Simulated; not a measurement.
# Rh5Y, r2SCAN with spin-orbit coupling: a self-consistent calculation at fixed positions

Program: an electronic-structure code (development build), plane waves with its own PAW datasets. The cell is a known structure type with other elements put in, at an estimated volume. It was generated, and needn't be a real material.

## Input

Lengths are in Å, energies in eV and positions fractional. Keys for the starting density, mixing and convergence are left out.

```yaml
crystal:
  lattice:
    - [5.162657, 0.0, 0.0]
    - [-2.581328, 4.470994, 0.0]
    - [0.0, 0.0, 4.329449]
  atoms:
    - { symbol: Rh, position: [0.3333, 0.6667, 0.0] }
    - { symbol: Rh, position: [0.6666, 0.3333, 0.0] }
    - { symbol: Rh, position: [0.5, 0.0, 0.5] }
    - { symbol: Rh, position: [0.5, 0.5, 0.5] }
    - { symbol: Rh, position: [0.0, 0.5, 0.5] }
    - { symbol: "Y", position: [0.0, 0.0, 0.0] }
kpoints:
  mp_grid: { grid: [4, 4, 4], shift: [0.0, 0.0, 0.5] }
magnetization:
  noncollinear: true
  spin_orbit: true
scf:
  occupations: { method: gaussian, width: 0.0105 }
hamiltonian:
  pseudopotentials: { kind: paw_fr }
  xc: r2scan
basis:
  ecutwfc: 500
```

## Result

- Free energy: -35898.9697 eV per cell, -5983.1616 eV per atom (its zero depends on the PAW datasets)
- Energy extrapolated to zero smearing: -35898.9697 eV per cell
- Valence electrons: 96
- k-points at the start of the run: 14
- Spin: spinor wavefunctions, with every site's spin moment under 0.01 μB

Electrons near each atom are the smooth valence density's integral over a sphere (radii in Å: Rh 1.40, Y 1.40). The spheres may overlap, only waves up to 11 Å⁻¹ are summed, and the values aren't ionic charges.

| Atom | Electrons |
|---|---|
| Rh 1 | 16.45 |
| Rh 2 | 16.45 |
| Rh 3 | 16.48 |
| Rh 4 | 16.48 |
| Rh 5 | 16.48 |
| Y 6 | 8.79 |

Long-wave Fourier components of the smooth valence density, as its integral over the cell times exp(-iG·r), in electrons:

| h k l | d, Å | Re | Im |
|---|---|---|---|
| 0 1 0 | 4.471 | -19.8 | 0.00 |
| 1 0 0 | 4.471 | -19.8 | 0.00 |
| 1 -1 0 | 4.471 | -19.8 | 0.00 |
| 0 0 1 | 4.329 | -6.03 | 0.00 |
| 0 1 1 | 3.110 | 5.34 | 0.00 |
| 0 1 -1 | 3.110 | 5.34 | 0.00 |
| 1 0 1 | 3.110 | 5.34 | 0.00 |
| 1 0 -1 | 3.110 | 5.34 | 0.00 |
| 1 -1 1 | 3.110 | 5.34 | 0.00 |
| 1 -1 -1 | 3.110 | 5.34 | 0.00 |
| 1 1 0 | 2.581 | 13.4 | 0.01 |
| 1 -2 0 | 2.581 | 13.4 | 0.01 |
| 2 -1 0 | 2.581 | 13.4 | 0.01 |
| 0 2 0 | 2.236 | 19.0 | 0.00 |

This state isn't known to be the ground state.
